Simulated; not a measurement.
# Zn2Fe4O8, PBE: a self-consistent calculation at fixed positions

Program: an electronic-structure code (development build), plane waves with its own PAW datasets. The cell is strained, with displaced atoms. It was generated, and needn't be a real material.

## Input

Lengths are in Å, energies in eV and positions fractional. Keys for the starting density, mixing and convergence are left out.

```yaml
crystal:
  lattice:
    - [0.116247, 4.2278, 4.212059]
    - [4.489039, 0.000154, 4.328152]
    - [4.265224, 4.120077, 0.223969]
  atoms:
    - { symbol: Zn, position: [0.974357, 0.015909, 0.007627] }
    - { symbol: Zn, position: [0.264496, 0.258712, 0.227527] }
    - { symbol: Fe, position: [0.619681, 0.639588, 0.621107] }
    - { symbol: Fe, position: [0.137614, 0.628099, 0.624186] }
    - { symbol: Fe, position: [0.632343, 0.625478, 0.108369] }
    - { symbol: Fe, position: [0.627063, 0.117076, 0.645446] }
    - { symbol: O, position: [0.398793, 0.369612, 0.345892] }
    - { symbol: O, position: [0.382563, 0.843243, 0.868824] }
    - { symbol: O, position: [0.370358, 0.384568, 0.863971] }
    - { symbol: O, position: [0.873662, 0.366719, 0.892139] }
    - { symbol: O, position: [0.849829, 0.377184, 0.385153] }
    - { symbol: O, position: [0.885473, 0.861668, 0.85119] }
    - { symbol: O, position: [0.373713, 0.858501, 0.404792] }
    - { symbol: O, position: [0.90513, 0.865113, 0.377291] }
kpoints:
  mp_grid: { grid: [4, 4, 4], shift: [0.5, 0.5, 0.5] }
magnetization:
  spin_polarized: false
scf:
  occupations: { method: fermi_dirac }
  lower_state_search: "off"
hamiltonian:
  pseudopotentials: { kind: paw }
  xc: pbe
basis:
  ecutwfc: 420
```

## Result

- Free energy: -29092.1816 eV per cell, -2078.0130 eV per atom (its zero depends on the PAW datasets)
- Energy extrapolated to zero smearing: -29091.8490 eV per cell
- Valence electrons: 136
- k-points at the start of the run: 32
- Spin: not polarised

Electrons near each atom are the smooth valence density's integral over a sphere (radii in Å: Zn 1.40, Fe 1.40, O 0.95). The spheres may overlap, only waves up to 11 Å⁻¹ are summed, and the values aren't ionic charges.

| Atom | Electrons |
|---|---|
| Zn 1 | 12.56 |
| Zn 2 | 12.60 |
| Fe 3 | 15.87 |
| Fe 4 | 16.01 |
| Fe 5 | 15.81 |
| Fe 6 | 15.69 |
| O 7 | 5.62 |
| O 8 | 5.61 |
| O 9 | 5.74 |
| O 10 | 5.66 |
| O 11 | 5.60 |
| O 12 | 5.64 |
| O 13 | 5.62 |
| O 14 | 5.68 |

Long-wave Fourier components of the smooth valence density, as the integral over the cell of the density times exp(-iG·r), in electrons:

| h k l | d, Å | Re | Im |
|---|---|---|---|
| 1 1 1 | 4.995 | -10.6 | -8.71 |
| 0 1 0 | 4.990 | -10.1 | 11.4 |
| 1 0 0 | 4.817 | -11.2 | 10.6 |
| 0 0 1 | 4.654 | -6.62 | 11.6 |
| 0 1 1 | 4.307 | -5.06 | -2.75 |
| 1 0 1 | 4.172 | -0.21 | 0.69 |
| 1 1 0 | 4.147 | 3.23 | 2.05 |
| 1 2 1 | 3.116 | 16.8 | -0.20 |
| 1 -1 0 | 3.038 | 16.4 | 2.97 |
| 2 1 1 | 2.982 | 16.6 | -1.89 |
| 1 1 2 | 2.957 | 16.4 | -7.32 |
| 0 1 -1 | 2.902 | 16.5 | -6.12 |
| 1 0 -1 | 2.874 | 15.8 | 3.15 |
| 0 2 1 | 2.654 | 23.7 | 16.9 |

This state isn't known to be the ground state. Spin polarisation was switched off, and a magnetic state may lie much lower.
